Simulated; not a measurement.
# Sn2Ti2Pt2, r2SCAN: a self-consistent calculation at fixed positions

Program: an electronic-structure code (development build), plane waves with its own PAW datasets. The cell is strained, with displaced atoms. It was generated, and needn't be a real material.

## Input

Lengths are in Å, energies in eV and positions fractional. Keys for the starting density, mixing and convergence are left out.

```yaml
crystal:
  lattice:
    - [-3.19868, 0.013585, 3.205857]
    - [3.156264, 0.171862, 3.163441]
    - [0.158277, 6.180432, 0.185448]
  atoms:
    - { symbol: Sn, position: [0.996368, 0.005833, 0.509382] }
    - { symbol: Sn, position: [0.550999, 0.379798, 0.012052] }
    - { symbol: Ti, position: [0.045512, 0.981667, 0.005431] }
    - { symbol: Ti, position: [0.443986, 0.451712, 0.497194] }
    - { symbol: Pt, position: [0.042672, 0.561864, 0.282536] }
    - { symbol: Pt, position: [0.480182, 0.002447, 0.719456] }
kpoints:
  mp_grid: { grid: [4, 4, 3], shift: [0.5, 0.5, 0.5] }
magnetization:
  spin_polarized: false
scf:
  occupations: { method: fermi_dirac }
  lower_state_search: "off"
hamiltonian:
  pseudopotentials: { kind: paw }
  xc: r2scan
basis:
  ecutwfc: 500
```

## Result

- Free energy: -42162.4506 eV per cell, -7027.0751 eV per atom (its zero depends on the PAW datasets)
- Energy extrapolated to zero smearing: -42162.4316 eV per cell
- Valence electrons: 88
- k-points at the start of the run: 24
- Spin: not polarised

Electrons near each atom are the smooth valence density's integral over a sphere (radii in Å: Sn 1.40, Ti 1.40, Pt 1.40). The spheres may overlap, only waves up to 11 Å⁻¹ are summed, and the values aren't ionic charges.

| Atom | Electrons |
|---|---|
| Sn 1 | 12.57 |
| Sn 2 | 12.34 |
| Ti 3 | 10.79 |
| Ti 4 | 11.15 |
| Pt 5 | 17.34 |
| Pt 6 | 17.33 |

Long-wave Fourier components of the smooth valence density, as the integral over the cell of the density times exp(-iG·r), in electrons:

| h k l | d, Å | Re | Im |
|---|---|---|---|
| 0 0 1 | 6.166 | -6.30 | -0.70 |
| 1 0 0 | 4.529 | 0.32 | -7.83 |
| 0 1 0 | 4.458 | 4.33 | -4.18 |
| 0 1 1 | 3.754 | 4.32 | 21.7 |
| 1 0 1 | 3.660 | -4.49 | -19.0 |
| 1 0 -1 | 3.640 | -1.09 | 27.5 |
| 0 1 -1 | 3.487 | -4.57 | -27.6 |
| 1 1 0 | 3.180 | 9.25 | 12.6 |
| 1 -1 0 | 3.174 | 4.38 | -12.6 |
| 0 0 2 | 3.083 | 10.7 | -2.24 |
| 1 1 1 | 2.898 | 12.1 | -5.75 |
| 1 -1 -1 | 2.883 | -0.21 | -9.77 |
| 1 -1 1 | 2.765 | -0.91 | -9.67 |
| 1 1 -1 | 2.760 | -3.25 | -0.63 |

This state isn't known to be the ground state.
